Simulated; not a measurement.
# Mn4YbLi, PBE +U: a self-consistent calculation at fixed positions

Program: an electronic-structure code (development build), plane waves with its own PAW datasets. The cell is a known structure type with other elements put in, at an estimated volume. It was generated, and needn't be a real material.

## Input

Lengths are in Å, energies in eV and positions fractional. Keys for the starting density, mixing and convergence are left out.

```yaml
crystal:
  lattice:
    - [3.96930206, 0.0, 0.0]
    - [-1.98465054, 3.43751716, 0.0]
    - [0.0, 0.0, 6.31844305]
  atoms:
    - { symbol: Mn, position: [0.6667, 0.3333, 0.22249] }
    - { symbol: Mn, position: [0.6666, 0.3333, 0.77751] }
    - { symbol: Mn, position: [0.3333, 0.6667, 0.30839] }
    - { symbol: Mn, position: [0.3334, 0.6667, 0.69161] }
    - { symbol: Yb, position: [0.0, 0.0, 0.0] }
    - { symbol: Li, position: [0.0, 0.0, 0.5] }
kpoints:
  mp_grid: { grid: [5, 5, 3], shift: [0.0, 0.0, 0.5] }
magnetization:
  spin_polarized: true
scf:
  occupations: { method: fermi_dirac }
hamiltonian:
  pseudopotentials: { kind: paw }
  xc: pbe
  hubbard:
    projectors: all-electron-ortho-atomic
    sites:
      - { species: Mn, l: d, u_eff: 6.16 }
      - { species: Yb, l: f, u_eff: 4.07 }
basis:
  ecutwfc: 420
```

## Result

- Free energy: -29578.7259 eV per cell, -4929.7877 eV per atom (its zero depends on the PAW datasets)
- Energy extrapolated to zero smearing: -29578.6865 eV per cell
- Valence electrons: 87
- k-points at the start of the run: 38 (the crystal's symmetry wasn't imposed)
- Spin: collinear
- Total spin moment of the cell: about 0.0 μB

Electrons near each atom are the smooth valence density's integral over a sphere (radii in Å: Mn 1.40, Yb 1.40, Li 1.40). The spheres may overlap, only waves up to 11 Å⁻¹ are summed, and the values aren't ionic charges. The spin moments are the program's own, from other spheres that don't overlap.

| Atom | Electrons | Spin moment, μB |
|---|---|---|
| Mn 1 | 14.78 | 3.34 |
| Mn 2 | 14.78 | -3.34 |
| Mn 3 | 14.55 | -4.07 |
| Mn 4 | 14.55 | 4.07 |
| Yb 5 | 22.57 | 0.00 |
| Li 6 | 3.29 | 0.00 |

Long-wave Fourier components of the smooth valence density, as its integral over the cell times exp(-iG·r), in electrons:

| h k l | d, Å | Re | Im |
|---|---|---|---|
| 0 0 1 | 6.318 | 14.0 | 0.00 |
| 0 1 0 | 3.438 | -2.40 | -0.22 |
| 1 0 0 | 3.438 | -2.44 | 0.21 |
| 1 -1 0 | 3.438 | -2.44 | -0.21 |
| 0 0 2 | 3.159 | -17.1 | 0.00 |
| 0 1 1 | 3.020 | 16.5 | -9.53 |
| 0 1 -1 | 3.020 | 16.5 | -9.53 |
| 1 0 1 | 3.020 | 16.5 | 9.53 |
| 1 0 -1 | 3.020 | 16.5 | 9.55 |
| 1 -1 1 | 3.020 | 16.5 | -9.53 |
| 1 -1 -1 | 3.020 | 16.5 | -9.55 |
| 0 1 2 | 2.326 | 29.9 | 3.14 |
| 0 1 -2 | 2.326 | 29.9 | 3.14 |
| 1 0 2 | 2.326 | 29.9 | -3.12 |

This state isn't known to be the ground state.
